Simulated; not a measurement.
# TeISb, r2SCAN: a self-consistent calculation at fixed positions

Program: an electronic-structure code (development build), plane waves with its own PAW datasets. The cell is a known structure type with other elements put in, then strained and with its atoms displaced. It was generated, and needn't be a real material.

## Input

Lengths are in Å, energies in eV and positions fractional. Keys for the starting density, mixing and convergence are left out.

```yaml
crystal:
  lattice:
    - [4.319755, -0.006824, 0.001506]
    - [-2.165788, 3.726247, -0.008379]
    - [0.002369, -0.013848, 6.800313]
  atoms:
    - { symbol: Te, position: [0.63289, 0.284472, 0.421037] }
    - { symbol: I, position: [0.31075, 0.625581, 0.697044] }
    - { symbol: Sb, position: [0.002435, 0.005501, 0.035617] }
kpoints:
  mp_grid: { grid: [5, 5, 3], shift: [0.5, 0.5, 0.5] }
magnetization:
  spin_polarized: false
scf:
  occupations: { method: cold, width: 0.0126 }
  lower_state_search: "off"
hamiltonian:
  pseudopotentials: { kind: paw }
  xc: r2scan
basis:
  ecutwfc: 500
```

## Result

- Free energy: -21020.2678 eV per cell, -7006.7559 eV per atom (its zero depends on the PAW datasets)
- Energy extrapolated to zero smearing: -21020.2678 eV per cell
- Valence electrons: 48
- k-points at the start of the run: 38
- Spin: not polarised

Electrons near each atom are the smooth valence density's integral over a sphere (radii in Å: Te 1.40, I 1.40, Sb 1.40). The spheres may overlap, only waves up to 11 Å⁻¹ are summed, and the values aren't ionic charges.

| Atom | Electrons |
|---|---|
| Te 1 | 13.93 |
| I 2 | 15.00 |
| Sb 3 | 12.74 |

Long-wave Fourier components of the smooth valence density, as its integral over the cell times exp(-iG·r), in electrons:

| h k l | d, Å | Re | Im |
|---|---|---|---|
| 0 0 1 | 6.800 | -4.52 | 4.52 |
| 1 -1 0 | 3.742 | -0.81 | 2.07 |
| 1 0 0 | 3.731 | -1.53 | -2.96 |
| 0 1 0 | 3.723 | -0.43 | -2.69 |
| 0 0 2 | 3.400 | 5.54 | -2.31 |
| 1 -1 1 | 3.282 | 2.41 | 0.79 |
| 1 -1 -1 | 3.275 | 28.9 | 7.48 |
| 1 0 -1 | 3.273 | 3.37 | -0.74 |
| 0 1 -1 | 3.271 | 25.5 | 14.0 |
| 1 0 1 | 3.269 | 29.3 | -6.07 |
| 0 1 1 | 3.260 | 1.51 | -2.45 |
| 1 -1 2 | 2.520 | 17.2 | -14.5 |
| 0 1 -2 | 2.516 | 0.54 | -8.23 |
| 1 0 -2 | 2.515 | 16.2 | 15.0 |

This state isn't known to be the ground state.
